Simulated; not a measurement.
# Ru4F12, PBEsol: a self-consistent calculation at fixed positions

Program: an electronic-structure code (development build), plane waves with its own PAW datasets. The cell is a slab in vacuum. It was generated, and needn't be a real material.

## Input

Lengths are in Å, energies in eV and positions fractional. Keys for the starting density, mixing and convergence are left out.

```yaml
crystal:
  lattice:
    - [5.523538, 0.0, 0.0]
    - [2.280234, 4.434642, 0.0]
    - [0.0, 0.0, 24.67823307]
  atoms:
    - { symbol: Ru, position: [0.956707, 0.932121, 0.3662295] }
    - { symbol: Ru, position: [0.687254, 0.598948, 0.53256156] }
    - { symbol: Ru, position: [0.311275, 0.265533, 0.44812684] }
    - { symbol: Ru, position: [0.08076, 0.915109, 0.61839062] }
    - { symbol: F, position: [0.676153, 0.370073, 0.34119193] }
    - { symbol: F, position: [0.458003, 0.999209, 0.51025913] }
    - { symbol: F, position: [0.640913, 0.931857, 0.399771] }
    - { symbol: F, position: [0.362252, 0.601584, 0.58031722] }
    - { symbol: F, position: [0.546124, 0.463545, 0.46491554] }
    - { symbol: F, position: [0.250737, 0.131299, 0.62409455] }
    - { symbol: F, position: [0.176302, 0.542499, 0.38561541] }
    - { symbol: F, position: [0.903195, 0.15201, 0.54998508] }
    - { symbol: F, position: [0.986134, 0.572315, 0.48585953] }
    - { symbol: F, position: [0.787461, 0.180686, 0.65880807] }
    - { symbol: F, position: [0.122116, 0.01502, 0.42978636] }
    - { symbol: F, position: [0.850154, 0.667449, 0.60057601] }
kpoints:
  mp_grid: { grid: [4, 4, 1], shift: [0.5, 0.5, 0.0] }
magnetization:
  spin_polarized: false
scf:
  occupations: { method: fermi_dirac }
hamiltonian:
  pseudopotentials: { kind: paw }
  xc: pbesol
basis:
  ecutwfc: 420
efield:
  axis: 3
  dipole_correction: true
```

## Result

- Free energy: -32856.4972 eV per cell, -2053.5311 eV per atom (its zero depends on the PAW datasets)
- Energy extrapolated to zero smearing: -32856.1817 eV per cell
- Valence electrons: 148
- k-points at the start of the run: 8
- Spin: not polarised

Electrons near each atom are the smooth valence density's integral over a sphere (radii in Å: Ru 1.40, F 0.96). The spheres may overlap, only waves up to 11 Å⁻¹ are summed, and the values aren't ionic charges.

| Atom | Electrons |
|---|---|
| Ru 1 | 15.34 |
| Ru 2 | 15.33 |
| Ru 3 | 15.36 |
| Ru 4 | 15.93 |
| F 5 | 6.60 |
| F 6 | 6.77 |
| F 7 | 6.67 |
| F 8 | 6.72 |
| F 9 | 6.68 |
| F 10 | 6.77 |
| F 11 | 6.79 |
| F 12 | 6.66 |
| F 13 | 6.72 |
| F 14 | 6.68 |
| F 15 | 6.71 |
| F 16 | 6.66 |

Long-wave Fourier components of the smooth valence density, as its integral over the cell times exp(-iG·r), in electrons:

| h k l | d, Å | Re | Im |
|---|---|---|---|
| 0 0 1 | 24.678 | -122 | -1.74 |
| 0 0 2 | 12.339 | 58.9 | 1.83 |
| 0 0 3 | 8.226 | 2.36 | -0.45 |
| 0 0 4 | 6.170 | -31.8 | -0.46 |
| 0 0 5 | 4.936 | 25.1 | -0.77 |
| 1 0 0 | 4.912 | 14.5 | 2.59 |
| 1 0 1 | 4.818 | -7.17 | 3.43 |
| 1 0 -1 | 4.818 | -8.44 | -3.33 |
| 1 0 2 | 4.564 | -5.48 | -9.22 |
| 1 0 -2 | 4.564 | -10.4 | 0.93 |
| 1 1 0 | 4.458 | 13.0 | 1.45 |
| 0 1 0 | 4.435 | 8.80 | 0.08 |
| 1 1 1 | 4.387 | 9.60 | 4.62 |
| 1 1 -1 | 4.387 | -17.6 | -1.48 |

This state isn't known to be the ground state.
